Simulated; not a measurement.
# Ga4Nd, revPBE: a self-consistent calculation at fixed positions

Program: an electronic-structure code (development build), plane waves with its own PAW datasets. The cell is a known structure type with other elements put in, at an estimated volume. It was generated, and needn't be a real material.

## Input

Lengths are in Å, energies in eV and positions fractional. Keys for the starting density, mixing and convergence are left out.

```yaml
crystal:
  lattice:
    - [0.0, 4.35107953, 0.0]
    - [4.35107953, 0.0, 0.0]
    - [2.17553926, 2.17553926, -5.79732381]
  atoms:
    - { symbol: Ga, position: [0.75, 0.25, 0.5] }
    - { symbol: Ga, position: [0.25, 0.75, 0.5] }
    - { symbol: Nd, position: [0.0, 0.0, 0.0] }
    - { symbol: Ga, position: [0.3888, 0.3888, 0.2224] }
    - { symbol: Ga, position: [0.6112, 0.6112, 0.7776] }
kpoints:
  mp_grid: { grid: [5, 5, 3], shift: [0.5, 0.5, 0.5] }
magnetization:
  spin_polarized: false
scf:
  occupations: { method: fermi_dirac }
  lower_state_search: "off"
hamiltonian:
  pseudopotentials: { kind: paw }
  xc: revpbe
basis:
  ecutwfc: 420
```

## Result

- Free energy: -22486.5833 eV per cell, -4497.3167 eV per atom (its zero depends on the PAW datasets)
- Energy extrapolated to zero smearing: -22486.2523 eV per cell
- Valence electrons: 66
- k-points at the start of the run: 24
- Spin: not polarised

Electrons near each atom are the smooth valence density's integral over a sphere (radii in Å: Ga 1.40, Nd 1.40). The spheres may overlap, only waves up to 11 Å⁻¹ are summed, and the values aren't ionic charges.

| Atom | Electrons |
|---|---|
| Ga 1 | 11.93 |
| Ga 2 | 11.93 |
| Nd 3 | 11.46 |
| Ga 4 | 12.08 |
| Ga 5 | 12.08 |

Long-wave Fourier components of the smooth valence density, as its integral over the cell times exp(-iG·r), in electrons:

| h k l | d, Å | Re | Im |
|---|---|---|---|
| 0 0 1 | 5.797 | -8.10 | 0.00 |
| 0 1 1 | 4.074 | -7.17 | 0.00 |
| 1 0 1 | 4.074 | -7.17 | 0.00 |
| 0 1 0 | 4.074 | -7.17 | 0.00 |
| 1 0 0 | 4.074 | -7.17 | 0.00 |
| 1 1 1 | 3.077 | 6.67 | 0.00 |
| 1 -1 0 | 3.077 | 6.66 | 0.00 |
| 0 0 2 | 2.899 | 7.25 | 0.00 |
| 0 1 2 | 2.890 | 15.2 | 0.00 |
| 0 1 -1 | 2.890 | 15.2 | 0.00 |
| 1 0 2 | 2.890 | 15.2 | 0.00 |
| 1 0 -1 | 2.890 | 15.2 | 0.00 |
| 1 -1 1 | 2.718 | 25.8 | 0.00 |
| 1 1 2 | 2.718 | 25.8 | 0.00 |

This state isn't known to be the ground state.
